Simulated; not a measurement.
# FeNi3, PBE: a self-consistent calculation at fixed positions

Program: an electronic-structure code (development build), plane waves with its own PAW datasets. The cell is strained, with displaced atoms. It was generated, and needn't be a real material.

## Input

Lengths are in Å, energies in eV and positions fractional. Keys for the starting density, mixing and convergence are left out.

```yaml
crystal:
  lattice:
    - [3.49631, 0.155905, 0.01462]
    - [0.155905, 3.659742, 0.124941]
    - [0.01462, 0.124941, 3.535046]
  atoms:
    - { symbol: Fe, position: [0.010937, 0.0269, 0.958007] }
    - { symbol: Ni, position: [0.936903, 0.513224, 0.434933] }
    - { symbol: Ni, position: [0.530643, 0.005748, 0.488551] }
    - { symbol: Ni, position: [0.466678, 0.454927, 0.006282] }
kpoints:
  mp_grid: { grid: [5, 5, 5], shift: [0.5, 0.0, 0.5] }
magnetization:
  spin_polarized: false
scf:
  occupations: { method: fermi_dirac, width: 0.0211 }
  lower_state_search: "off"
hamiltonian:
  pseudopotentials: { kind: paw }
  xc: pbe
basis:
  ecutwfc: 420
```

## Result

- Free energy: -21998.0614 eV per cell, -5499.5154 eV per atom (its zero depends on the PAW datasets)
- Energy extrapolated to zero smearing: -21998.0535 eV per cell
- Valence electrons: 70
- k-points at the start of the run: 63
- Spin: not polarised

Electrons near each atom are the smooth valence density's integral over a sphere (radii in Å: Fe 1.40, Ni 1.38). The spheres may overlap, only waves up to 11 Å⁻¹ are summed, and the values aren't ionic charges.

| Atom | Electrons |
|---|---|
| Fe 1 | 15.95 |
| Ni 2 | 18.00 |
| Ni 3 | 18.02 |
| Ni 4 | 18.01 |

Long-wave Fourier components of the smooth valence density, as its integral over the cell times exp(-iG·r), in electrons:

| h k l | d, Å | Re | Im |
|---|---|---|---|
| 0 1 0 | 3.643 | -1.70 | -5.57 |
| 0 0 1 | 3.529 | -1.36 | -4.19 |
| 1 0 0 | 3.486 | -2.72 | 4.53 |
| 1 1 0 | 2.635 | -3.02 | 2.50 |
| 0 1 1 | 2.627 | -2.49 | 1.53 |
| 1 0 1 | 2.485 | 1.51 | -10.4 |
| 1 0 -1 | 2.475 | -2.75 | -9.34 |
| 0 1 -1 | 2.451 | -3.82 | -12.5 |
| 1 -1 0 | 2.416 | -0.73 | -3.57 |
| 1 1 1 | 2.167 | 38.3 | 10.7 |
| 1 1 -1 | 2.060 | 37.6 | -2.89 |
| 1 -1 -1 | 2.035 | 39.8 | -3.39 |
| 1 -1 1 | 1.955 | 34.4 | 8.82 |
| 0 2 0 | 1.821 | 34.3 | 0.35 |

This state isn't known to be the ground state.
